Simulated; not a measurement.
# Te6ZrV, a composed functional: a self-consistent calculation at fixed positions

Program: an electronic-structure code (development build), plane waves with its own PAW datasets. The cell is a slab in vacuum. It was generated, and needn't be a real material.

## Input

Lengths are in Å, energies in eV and positions fractional. Keys for the starting density, mixing and convergence are left out.

```yaml
crystal:
  lattice:
    - [7.813674, 0.0, 0.0]
    - [3.799942, -6.735195, 0.0]
    - [0.0, 0.0, 15.964291]
  atoms:
    - { symbol: Te, position: [0.442313, 0.465689, 0.233236] }
    - { symbol: Te, position: [0.45147, 0.968382, 0.230353] }
    - { symbol: Te, position: [0.795114, 0.799513, 0.045705] }
    - { symbol: Te, position: [0.793823, 0.293418, 0.042998] }
    - { symbol: Te, position: [0.290929, 0.788895, 0.047894] }
    - { symbol: Te, position: [0.955951, 0.451686, 0.232837] }
    - { symbol: Zr, position: [0.285959, 0.298144, 0.319566] }
    - { symbol: V, position: [0.621378, 0.623231, 0.142684] }
kpoints:
  mp_grid: { grid: [3, 3, 1], shift: [0.5, 0.0, 0.0] }
magnetization:
  spin_polarized: false
scf:
  occupations: { method: gaussian, width: 0.0905 }
  lower_state_search: "off"
hamiltonian:
  pseudopotentials: { kind: paw }
  xc: { exchange: { rpw86: 0.55, pbe: 0.45 }, correlation: pbe }
basis:
  ecutwfc: 420
```

## Result

- Free energy: -49177.1511 eV per cell, -6147.1439 eV per atom (its zero depends on the PAW datasets)
- Energy extrapolated to zero smearing: -49177.1318 eV per cell
- Valence electrons: 121
- k-points at the start of the run: 5
- Spin: not polarised

Electrons near each atom are the smooth valence density's integral over a sphere (radii in Å: Te 1.40, Zr 1.40, V 1.40). The spheres may overlap, only waves up to 11 Å⁻¹ are summed, and the values aren't ionic charges.

| Atom | Electrons |
|---|---|
| Te 1 | 14.16 |
| Te 2 | 14.13 |
| Te 3 | 13.89 |
| Te 4 | 13.90 |
| Te 5 | 13.90 |
| Te 6 | 14.12 |
| Zr 7 | 10.16 |
| V 8 | 12.01 |

Long-wave Fourier components of the smooth valence density, as its integral over the cell times exp(-iG·r), in electrons:

| h k l | d, Å | Re | Im |
|---|---|---|---|
| 0 0 1 | 15.964 | 53.5 | -80.3 |
| 0 0 2 | 7.982 | -15.7 | -37.1 |
| 1 0 0 | 6.805 | -19.6 | 6.49 |
| 0 1 0 | 6.735 | -20.8 | 7.75 |
| 1 1 0 | 6.712 | -7.81 | -19.7 |
| 1 0 1 | 6.260 | -6.20 | 41.2 |
| 1 0 -1 | 6.260 | 2.54 | 0.82 |
| 0 1 1 | 6.205 | -3.82 | 41.7 |
| 0 1 -1 | 6.205 | 0.96 | -0.03 |
| 1 1 1 | 6.188 | 1.23 | 0.05 |
| 1 1 -1 | 6.188 | 26.8 | -31.6 |
| 0 0 3 | 5.321 | 12.0 | 5.45 |
| 1 0 2 | 5.179 | 37.0 | 27.0 |
| 1 0 -2 | 5.179 | -0.72 | 12.8 |

This state isn't known to be the ground state.
